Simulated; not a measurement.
# H6ZrV, r2SCAN: a self-consistent calculation at fixed positions

Program: an electronic-structure code (development build), plane waves with its own PAW datasets. The cell is a known structure type with other elements put in, at an estimated volume. It was generated, and needn't be a real material.

## Input

Lengths are in Å, energies in eV and positions fractional. Keys for the starting density, mixing and convergence are left out.

```yaml
crystal:
  lattice:
    - [0.0, 3.701007, 3.701007]
    - [3.701007, 0.0, 3.701007]
    - [3.701007, 3.701007, 0.0]
  atoms:
    - { symbol: H, position: [0.24575, 0.75425, 0.24575] }
    - { symbol: H, position: [0.24575, 0.75425, 0.75425] }
    - { symbol: H, position: [0.75425, 0.24575, 0.75425] }
    - { symbol: H, position: [0.75425, 0.24575, 0.24575] }
    - { symbol: H, position: [0.24575, 0.24575, 0.75425] }
    - { symbol: H, position: [0.75425, 0.75425, 0.24575] }
    - { symbol: Zr, position: [0.0, 0.0, 0.0] }
    - { symbol: V, position: [0.5, 0.5, 0.5] }
kpoints:
  mp_grid: { grid: [4, 4, 4], shift: [0.0, 0.0, 0.0] }
magnetization:
  spin_polarized: false
scf:
  occupations: { method: gaussian, width: 0.228 }
  lower_state_search: "off"
hamiltonian:
  pseudopotentials: { kind: paw }
  xc: r2scan
basis:
  ecutwfc: 500
```

## Result

- Free energy: -7204.8948 eV per cell, -900.6118 eV per atom (its zero depends on the PAW datasets)
- Energy extrapolated to zero smearing: -7204.7873 eV per cell
- Valence electrons: 31
- k-points at the start of the run: 8
- Spin: not polarised

Electrons near each atom are the smooth valence density's integral over a sphere (radii in Å: H 0.66, Zr 1.40, V 1.40). The spheres may overlap, only waves up to 11 Å⁻¹ are summed, and the values aren't ionic charges.

| Atom | Electrons |
|---|---|
| H 1 | 0.74 |
| H 2 | 0.74 |
| H 3 | 0.74 |
| H 4 | 0.74 |
| H 5 | 0.74 |
| H 6 | 0.74 |
| Zr 7 | 10.07 |
| V 8 | 11.80 |

Long-wave Fourier components of the smooth valence density, as its integral over the cell times exp(-iG·r), in electrons:

| h k l | d, Å | Re | Im |
|---|---|---|---|
| 0 0 1 | 4.274 | -1.98 | 0.00 |
| 0 1 0 | 4.274 | -1.98 | 0.00 |
| 1 0 0 | 4.274 | -1.98 | 0.00 |
| 1 1 1 | 4.274 | -1.98 | 0.00 |
| 0 1 1 | 3.701 | 18.1 | 0.00 |
| 1 0 1 | 3.701 | 18.1 | 0.00 |
| 1 1 0 | 3.701 | 18.1 | 0.00 |
| 0 1 -1 | 2.617 | 10.9 | 0.00 |
| 1 0 -1 | 2.617 | 10.9 | 0.00 |
| 1 1 2 | 2.617 | 10.9 | 0.00 |
| 1 2 1 | 2.617 | 10.9 | 0.00 |
| 1 -1 0 | 2.617 | 10.9 | 0.00 |
| 2 1 1 | 2.617 | 10.9 | 0.00 |
| 0 1 2 | 2.232 | -2.47 | 0.00 |

This state isn't known to be the ground state.
